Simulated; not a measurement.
# S4Ni4Cu4Hg4, a composed functional: a self-consistent calculation at fixed positions

Program: an electronic-structure code (development build), plane waves with its own PAW datasets. The cell is a known structure type with other elements put in, at an estimated volume. It was generated, and needn't be a real material.

## Input

Lengths are in Å, energies in eV and positions fractional. Keys for the starting density, mixing and convergence are left out.

```yaml
crystal:
  lattice:
    - [6.41070747, 0.0, 0.0]
    - [0.0, 7.44598808, 0.0]
    - [0.0, 0.0, 6.23756558]
  atoms:
    - { symbol: S, position: [0.90745, 0.6283, 0.40367] }
    - { symbol: S, position: [0.09255, 0.3717, 0.90367] }
    - { symbol: S, position: [0.59255, 0.1283, 0.90367] }
    - { symbol: S, position: [0.40745, 0.8717, 0.40367] }
    - { symbol: Ni, position: [0.1089, 0.8466, 0.8838] }
    - { symbol: Ni, position: [0.8911, 0.1534, 0.3838] }
    - { symbol: Ni, position: [0.3911, 0.3466, 0.3838] }
    - { symbol: Ni, position: [0.6089, 0.6534, 0.8838] }
    - { symbol: Cu, position: [0.0817, 0.3658, 0.2959] }
    - { symbol: Cu, position: [0.9183, 0.6342, 0.7959] }
    - { symbol: Cu, position: [0.4183, 0.8658, 0.7959] }
    - { symbol: Cu, position: [0.5817, 0.1342, 0.2959] }
    - { symbol: Hg, position: [0.02798, 0.95721, 0.1831] }
    - { symbol: Hg, position: [0.97202, 0.04279, 0.6831] }
    - { symbol: Hg, position: [0.47202, 0.45721, 0.6831] }
    - { symbol: Hg, position: [0.52798, 0.54279, 0.1831] }
kpoints:
  mp_grid: { grid: [3, 3, 3], shift: [0.5, 0.5, 0.5] }
magnetization:
  spin_polarized: false
scf:
  occupations: { method: fermi_dirac }
  lower_state_search: "off"
hamiltonian:
  pseudopotentials: { kind: paw }
  xc:
    exchange: { pbe: { weight: 1.0, kappa: 0.865, mu: 0.2468 } }
    correlation: lda
basis:
  ecutwfc: 420
```

## Result

- Free energy: -109701.3971 eV per cell, -6856.3373 eV per atom (its zero depends on the PAW datasets)
- Energy extrapolated to zero smearing: -109701.0668 eV per cell
- Valence electrons: 252
- k-points at the start of the run: 8
- Spin: not polarised

Electrons near each atom are the smooth valence density's integral over a sphere (radii in Å: S 1.32, Ni 1.38, Cu 1.40, Hg 1.40). The spheres may overlap, only waves up to 11 Å⁻¹ are summed, and the values aren't ionic charges.

| Atom | Electrons |
|---|---|
| S 1 | 5.21 |
| S 2 | 5.21 |
| S 3 | 5.21 |
| S 4 | 5.21 |
| Ni 5 | 18.87 |
| Ni 6 | 18.87 |
| Ni 7 | 18.87 |
| Ni 8 | 18.87 |
| Cu 9 | 18.99 |
| Cu 10 | 18.99 |
| Cu 11 | 18.99 |
| Cu 12 | 18.99 |
| Hg 13 | 19.09 |
| Hg 14 | 19.09 |
| Hg 15 | 19.09 |
| Hg 16 | 19.09 |

Long-wave Fourier components of the smooth valence density, as its integral over the cell times exp(-iG·r), in electrons:

| h k l | d, Å | Re | Im |
|---|---|---|---|
| 1 1 0 | 4.858 | 41.3 | 0.00 |
| 1 -1 0 | 4.858 | 41.3 | 0.00 |
| 0 1 1 | 4.782 | -60.2 | 50.0 |
| 0 1 -1 | 4.782 | 60.2 | 50.0 |
| 1 1 1 | 3.833 | 22.2 | -21.6 |
| 1 1 -1 | 3.833 | -22.2 | -21.6 |
| 1 -1 1 | 3.833 | 22.2 | -21.6 |
| 1 -1 -1 | 3.833 | -22.2 | -21.6 |
| 0 2 0 | 3.723 | 21.4 | 0.00 |
| 1 2 0 | 3.220 | 73.8 | 0.00 |
| 1 -2 0 | 3.220 | -73.8 | 0.00 |
| 2 0 0 | 3.205 | 96.6 | 0.00 |
| 0 0 2 | 3.119 | -73.7 | 59.7 |
| 2 1 0 | 2.944 | 4.35 | 0.00 |

This state isn't known to be the ground state.
